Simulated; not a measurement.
# Au2InTb, PBE: a self-consistent calculation at fixed positions

Program: an electronic-structure code (development build), plane waves with its own PAW datasets. The cell is a known structure type with other elements put in, then strained and with its atoms displaced. It was generated, and needn't be a real material.

## Input

Lengths are in Å, energies in eV and positions fractional. Keys for the starting density, mixing and convergence are left out.

```yaml
crystal:
  lattice:
    - [0.02345, 3.516173, 3.532332]
    - [3.439693, 0.087208, 3.468573]
    - [3.460654, 3.473376, 0.066247]
  atoms:
    - { symbol: Au, position: [0.298825, 0.220128, 0.236327] }
    - { symbol: Au, position: [0.757596, 0.755717, 0.746435] }
    - { symbol: In, position: [0.002167, 0.023185, 0.963625] }
    - { symbol: Tb, position: [0.529242, 0.501416, 0.458209] }
kpoints:
  mp_grid: { grid: [5, 5, 5], shift: [0.5, 0.0, 0.5] }
magnetization:
  spin_polarized: false
scf:
  occupations: { method: fermi_dirac }
  lower_state_search: "off"
hamiltonian:
  pseudopotentials: { kind: paw }
  xc: pbe
basis:
  ecutwfc: 420
```

## Result

- Free energy: -41837.6330 eV per cell, -10459.4083 eV per atom (its zero depends on the PAW datasets)
- Energy extrapolated to zero smearing: -41837.2056 eV per cell
- Valence electrons: 70
- k-points at the start of the run: 63
- Spin: not polarised

Electrons near each atom are the smooth valence density's integral over a sphere (radii in Å: Au 1.40, In 1.40, Tb 1.40). The spheres may overlap, only waves up to 11 Å⁻¹ are summed, and the values aren't ionic charges.

| Atom | Electrons |
|---|---|
| Au 1 | 17.93 |
| Au 2 | 17.92 |
| In 3 | 11.50 |
| Tb 4 | 16.98 |

Long-wave Fourier components of the smooth valence density, as the integral over the cell of the density times exp(-iG·r), in electrons:

| h k l | d, Å | Re | Im |
|---|---|---|---|
| 1 1 1 | 4.054 | -5.11 | -0.33 |
| 1 0 0 | 4.017 | -8.12 | 3.09 |
| 0 0 1 | 3.952 | -3.52 | -1.48 |
| 0 1 0 | 3.920 | -1.58 | -0.97 |
| 1 1 0 | 3.466 | -5.14 | -1.16 |
| 1 0 1 | 3.449 | -4.81 | 6.04 |
| 0 1 1 | 3.438 | -4.86 | 0.57 |
| 2 1 1 | 2.492 | 34.8 | -5.06 |
| 1 1 2 | 2.451 | 34.0 | 5.10 |
| 1 2 1 | 2.441 | 34.4 | 0.66 |
| 1 0 -1 | 2.440 | 32.7 | -9.91 |
| 1 -1 0 | 2.420 | 33.0 | -5.41 |
| 0 1 -1 | 2.400 | 33.1 | -4.33 |
| 2 2 1 | 2.112 | -3.19 | 0.57 |

This state isn't known to be the ground state. Spin polarisation was switched off, and a magnetic state may lie much lower.
